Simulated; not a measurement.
# TaP, PBE: a self-consistent calculation at fixed positions

Program: an electronic-structure code (development build), plane waves with its own PAW datasets. The cell is a known structure type with other elements put in, then strained and with its atoms displaced. It was generated, and needn't be a real material.

## Input

Lengths are in Å, energies in eV and positions fractional. Keys for the starting density, mixing and convergence are left out.

```yaml
crystal:
  lattice:
    - [0.017544, 2.584111, 2.615714]
    - [2.721312, 0.011316, 2.621942]
    - [2.724, 2.593026, 0.008628]
  atoms:
    - { symbol: Ta, position: [0.9834, 0.028501, 0.956596] }
    - { symbol: P, position: [0.474126, 0.498639, 0.496982] }
kpoints:
  mp_grid: { grid: [6, 6, 6], shift: [0.5, 0.5, 0.5] }
magnetization:
  spin_polarized: false
scf:
  occupations: { method: fermi_dirac }
  lower_state_search: "off"
hamiltonian:
  pseudopotentials: { kind: paw }
  xc: pbe
basis:
  ecutwfc: 420
```

## Result

- Free energy: -10688.5111 eV per cell, -5344.2555 eV per atom (its zero depends on the PAW datasets)
- Energy extrapolated to zero smearing: -10688.4822 eV per cell
- Valence electrons: 18
- k-points at the start of the run: 108
- Spin: not polarised

Electrons near each atom are the smooth valence density's integral over a sphere (radii in Å: Ta 1.40, P 1.39). The spheres may overlap, only waves up to 11 Å⁻¹ are summed, and the values aren't ionic charges.

| Atom | Electrons |
|---|---|
| Ta 1 | 11.06 |
| P 2 | 4.87 |

Long-wave Fourier components of the smooth valence density, as its integral over the cell times exp(-iG·r), in electrons:

| h k l | d, Å | Re | Im |
|---|---|---|---|
| 1 1 1 | 3.057 | 4.67 | 0.95 |
| 0 0 1 | 3.044 | 4.50 | 1.80 |
| 0 1 0 | 3.040 | 4.64 | -1.23 |
| 1 0 0 | 3.031 | 4.72 | 0.37 |
| 0 1 1 | 2.714 | 7.10 | 0.58 |
| 1 1 0 | 2.615 | 6.60 | -0.20 |
| 1 0 1 | 2.583 | 6.08 | 2.17 |
| 1 2 1 | 1.888 | 3.23 | 0.10 |
| 1 1 2 | 1.878 | 2.85 | 1.39 |
| 1 0 -1 | 1.878 | 3.14 | -0.47 |
| 1 -1 0 | 1.864 | 2.99 | 0.84 |
| 2 1 1 | 1.838 | 2.79 | 0.88 |
| 0 1 -1 | 1.837 | 2.66 | -1.22 |
| 1 2 2 | 1.629 | 2.14 | 0.62 |

This state isn't known to be the ground state.
